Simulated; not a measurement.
# Pr4Ga2Ir10, PBE: a self-consistent calculation at fixed positions

Program: an electronic-structure code (development build), plane waves with its own PAW datasets. The cell is a known structure type with other elements put in, at an estimated volume. It was generated, and needn't be a real material.

## Input

Lengths are in Å, energies in eV and positions fractional. Keys for the starting density, mixing and convergence are left out.

```yaml
crystal:
  lattice:
    - [4.34294, 0.0, 0.0]
    - [2.17147, -8.036515, 0.0]
    - [0.0, 0.0, -8.805719]
  atoms:
    - { symbol: Pr, position: [0.79501, 0.40998, 0.75] }
    - { symbol: Pr, position: [0.20499, 0.59002, 0.25] }
    - { symbol: Pr, position: [0.0, 0.0, 0.0] }
    - { symbol: Pr, position: [0.0, 0.0, 0.5] }
    - { symbol: Ga, position: [0.44456, 0.11088, 0.75] }
    - { symbol: Ga, position: [0.55544, 0.88912, 0.25] }
    - { symbol: Ir, position: [0.18568, 0.62864, 0.89143] }
    - { symbol: Ir, position: [0.81432, 0.37136, 0.39143] }
    - { symbol: Ir, position: [0.81432, 0.37136, 0.10857] }
    - { symbol: Ir, position: [0.18568, 0.62864, 0.60857] }
    - { symbol: Ir, position: [0.34375, 0.3125, 0.98334] }
    - { symbol: Ir, position: [0.65625, 0.6875, 0.48334] }
    - { symbol: Ir, position: [0.65625, 0.6875, 0.01666] }
    - { symbol: Ir, position: [0.34375, 0.3125, 0.51666] }
    - { symbol: Ir, position: [0.6043, 0.7914, 0.75] }
    - { symbol: Ir, position: [0.3957, 0.2086, 0.25] }
kpoints:
  mp_grid: { grid: [4, 3, 2], shift: [0.5, 0.5, 0.0] }
magnetization:
  spin_polarized: false
scf:
  occupations: { method: gaussian, width: 0.0146 }
  lower_state_search: "off"
hamiltonian:
  pseudopotentials: { kind: paw }
  xc: pbe
basis:
  ecutwfc: 420
```

## Result

- Free energy: -154660.4356 eV per cell, -9666.2772 eV per atom (its zero depends on the PAW datasets)
- Energy extrapolated to zero smearing: -154660.4313 eV per cell
- Valence electrons: 248
- k-points at the start of the run: 12
- Spin: not polarised

Electrons near each atom are the smooth valence density's integral over a sphere (radii in Å: Pr 1.40, Ga 1.40, Ir 1.40). The spheres may overlap, only waves up to 11 Å⁻¹ are summed, and the values aren't ionic charges.

| Atom | Electrons |
|---|---|
| Pr 1 | 10.55 |
| Pr 2 | 10.55 |
| Pr 3 | 10.36 |
| Pr 4 | 10.36 |
| Ga 5 | 12.20 |
| Ga 6 | 12.20 |
| Ir 7 | 16.25 |
| Ir 8 | 16.25 |
| Ir 9 | 16.25 |
| Ir 10 | 16.25 |
| Ir 11 | 16.24 |
| Ir 12 | 16.24 |
| Ir 13 | 16.24 |
| Ir 14 | 16.24 |
| Ir 15 | 16.08 |
| Ir 16 | 16.08 |

Long-wave Fourier components of the smooth valence density, as its integral over the cell times exp(-iG·r), in electrons:

| h k l | d, Å | Re | Im |
|---|---|---|---|
| 0 1 0 | 8.037 | -37.0 | 0.00 |
| 0 1 1 | 5.936 | -23.6 | 0.00 |
| 0 1 -1 | 5.936 | 23.6 | 0.00 |
| 0 0 2 | 4.403 | 14.2 | 0.00 |
| 1 0 0 | 4.193 | -27.8 | 0.00 |
| 1 1 0 | 4.193 | -27.8 | 0.00 |
| 0 2 0 | 4.018 | -33.1 | 0.00 |
| 0 1 2 | 3.861 | -19.3 | 0.00 |
| 0 1 -2 | 3.861 | -19.3 | 0.00 |
| 1 0 1 | 3.785 | 10.1 | 0.00 |
| 1 0 -1 | 3.785 | -10.1 | 0.00 |
| 1 1 1 | 3.785 | -10.1 | 0.00 |
| 1 1 -1 | 3.785 | 10.1 | 0.00 |
| 0 2 1 | 3.656 | 21.0 | 0.00 |

This state isn't known to be the ground state.
